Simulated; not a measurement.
# Si4Ag4Gd2, PBE +U: a self-consistent calculation at fixed positions

Program: an electronic-structure code (development build), plane waves with its own PAW datasets. The cell matches entry 1509806 of the Crystallography Open Database, at 1.005 times its volume per atom.

## Input

Lengths are in Å, energies in eV and positions fractional. Keys for the starting density, mixing and convergence are left out.

```yaml
crystal:
  lattice:
    - [-2.0789347, 2.0789347, 5.36336103]
    - [2.0789347, -2.0789347, 5.36336103]
    - [4.15786939, 4.15786939, -10.72672207]
  atoms:
    - { symbol: Si, position: [0.375, 0.375, 0.0] }
    - { symbol: Si, position: [0.375, 0.375, 0.5] }
    - { symbol: Si, position: [0.625, 0.625, 0.0] }
    - { symbol: Si, position: [0.625, 0.625, 0.5] }
    - { symbol: Ag, position: [0.75, 0.25, 0.25] }
    - { symbol: Ag, position: [0.75, 0.25, 0.75] }
    - { symbol: Ag, position: [0.25, 0.75, 0.25] }
    - { symbol: Ag, position: [0.25, 0.75, 0.75] }
    - { symbol: Gd, position: [0.0, 0.0, 0.0], spin: 7.0 }
    - { symbol: Gd, position: [0.0, 0.0, 0.5], spin: -7.0 }
kpoints:
  mp_grid: { grid: [5, 5, 3], shift: [0.0, 0.0, 0.5] }
magnetization:
  spin_polarized: true
scf:
  occupations: { method: fermi_dirac, width: 0.0776 }
hamiltonian:
  pseudopotentials: { kind: paw }
  xc: pbe
  hubbard:
    projectors: all-electron-ortho-atomic
    sites: [{ species: Gd, l: f, u: 4.26, j: 0.57 }]
basis:
  ecutwfc: 420
```

## Result

- Free energy: -51572.5443 eV per cell, -5157.2544 eV per atom (its zero depends on the PAW datasets)
- Energy extrapolated to zero smearing: -51572.5220 eV per cell
- Valence electrons: 128
- k-points at the start of the run: 24
- Spin: collinear
- Total spin moment of the cell: about 0.0 μB

Electrons near each atom are the smooth valence density's integral over a sphere (radii in Å: Si 1.40, Ag 1.40, Gd 1.40). The spheres may overlap, only waves up to 11 Å⁻¹ are summed, and the values aren't ionic charges. The spin moments are the program's own, from other spheres that don't overlap.

| Atom | Electrons | Spin moment, μB |
|---|---|---|
| Si 1 | 3.51 | 0.00 |
| Si 2 | 3.51 | 0.00 |
| Si 3 | 3.51 | 0.00 |
| Si 4 | 3.51 | 0.00 |
| Ag 5 | 18.42 | 0.00 |
| Ag 6 | 18.42 | 0.00 |
| Ag 7 | 18.42 | 0.00 |
| Ag 8 | 18.42 | 0.00 |
| Gd 9 | 15.62 | 7.10 |
| Gd 10 | 15.62 | -7.10 |

Long-wave Fourier components of the smooth valence density, as its integral over the cell times exp(-iG·r), in electrons:

| h k l | d, Å | Re | Im |
|---|---|---|---|
| 1 1 -2 | 5.363 | -36.7 | 0.00 |
| 0 1 -2 | 3.877 | 19.6 | 0.00 |
| 1 0 0 | 3.877 | 19.6 | 0.00 |
| 1 0 -2 | 3.877 | 19.6 | 0.00 |
| 0 1 0 | 3.877 | 19.6 | 0.00 |
| 1 -1 0 | 2.940 | -25.5 | 0.00 |
| 0 0 2 | 2.940 | -25.5 | 0.00 |
| 1 2 -4 | 2.711 | 21.0 | 0.00 |
| 2 1 -4 | 2.711 | 21.0 | 0.00 |
| 1 2 -2 | 2.711 | 21.0 | 0.00 |
| 2 1 -2 | 2.711 | 21.0 | 0.00 |
| 2 2 -4 | 2.682 | 61.7 | 0.00 |
| 2 0 -2 | 2.578 | 62.2 | 0.00 |
| 0 2 -2 | 2.578 | 62.2 | 0.00 |

This state isn't known to be the ground state.
